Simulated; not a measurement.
# Ce2Sn2Au2, r2SCAN: a self-consistent calculation at fixed positions

Program: an electronic-structure code (development build), plane waves with its own PAW datasets. The cell is strained, with displaced atoms. It was generated, and needn't be a real material.

## Input

Lengths are in Å, energies in eV and positions fractional. Keys for the starting density, mixing and convergence are left out.

```yaml
crystal:
  lattice:
    - [2.38534, 4.129577, -0.004878]
    - [-2.377226, 4.124893, -0.003924]
    - [-0.001558, -0.008295, 7.76346]
  atoms:
    - { symbol: Ce, position: [0.982224, 0.038048, 0.031148] }
    - { symbol: Ce, position: [0.966649, 0.997577, 0.531807] }
    - { symbol: Sn, position: [0.556874, 0.758501, 0.821904] }
    - { symbol: Sn, position: [0.343181, 0.307789, 0.34246] }
    - { symbol: Au, position: [0.690651, 0.62796, 0.207009] }
    - { symbol: Au, position: [0.38492, 0.306599, 0.726414] }
kpoints:
  mp_grid: { grid: [4, 5, 3], shift: [0.5, 0.0, 0.5] }
magnetization:
  spin_polarized: false
scf:
  occupations: { method: fermi_dirac }
  lower_state_search: standard
hamiltonian:
  pseudopotentials: { kind: paw }
  xc: r2scan
basis:
  ecutwfc: 500
```

## Result

- Free energy: -51586.7511 eV per cell, -8597.7918 eV per atom (its zero depends on the PAW datasets)
- Energy extrapolated to zero smearing: -51586.5068 eV per cell
- Valence electrons: 90
- k-points at the start of the run: 30
- Spin: not polarised

Electrons near each atom are the smooth valence density's integral over a sphere (radii in Å: Ce 1.40, Sn 1.40, Au 1.40). The spheres may overlap, only waves up to 11 Å⁻¹ are summed, and the values aren't ionic charges.

| Atom | Electrons |
|---|---|
| Ce 1 | 9.34 |
| Ce 2 | 9.34 |
| Sn 3 | 12.55 |
| Sn 4 | 12.38 |
| Au 5 | 17.92 |
| Au 6 | 18.07 |

Long-wave Fourier components of the smooth valence density, as the integral over the cell of the density times exp(-iG·r), in electrons:

| h k l | d, Å | Re | Im |
|---|---|---|---|
| 0 0 1 | 7.763 | 0.68 | 1.29 |
| 1 0 0 | 4.129 | -17.9 | 1.21 |
| 1 1 0 | 4.127 | -7.83 | -0.07 |
| 0 1 0 | 4.122 | -4.72 | -4.04 |
| 0 0 2 | 3.882 | -23.7 | 0.50 |
| 1 1 -1 | 3.647 | 11.3 | -17.2 |
| 1 0 -1 | 3.647 | -12.1 | 18.8 |
| 1 0 1 | 3.643 | 10.7 | 1.04 |
| 0 1 -1 | 3.642 | -5.67 | 4.33 |
| 1 1 1 | 3.641 | -9.90 | -13.5 |
| 0 1 1 | 3.639 | 5.83 | 19.9 |
| 1 1 -2 | 2.831 | 21.1 | 7.09 |
| 1 0 -2 | 2.830 | 17.4 | 8.44 |
| 0 1 -2 | 2.827 | 17.2 | 0.55 |

This state isn't known to be the ground state. Spin polarisation was switched off, and a magnetic state may lie much lower.
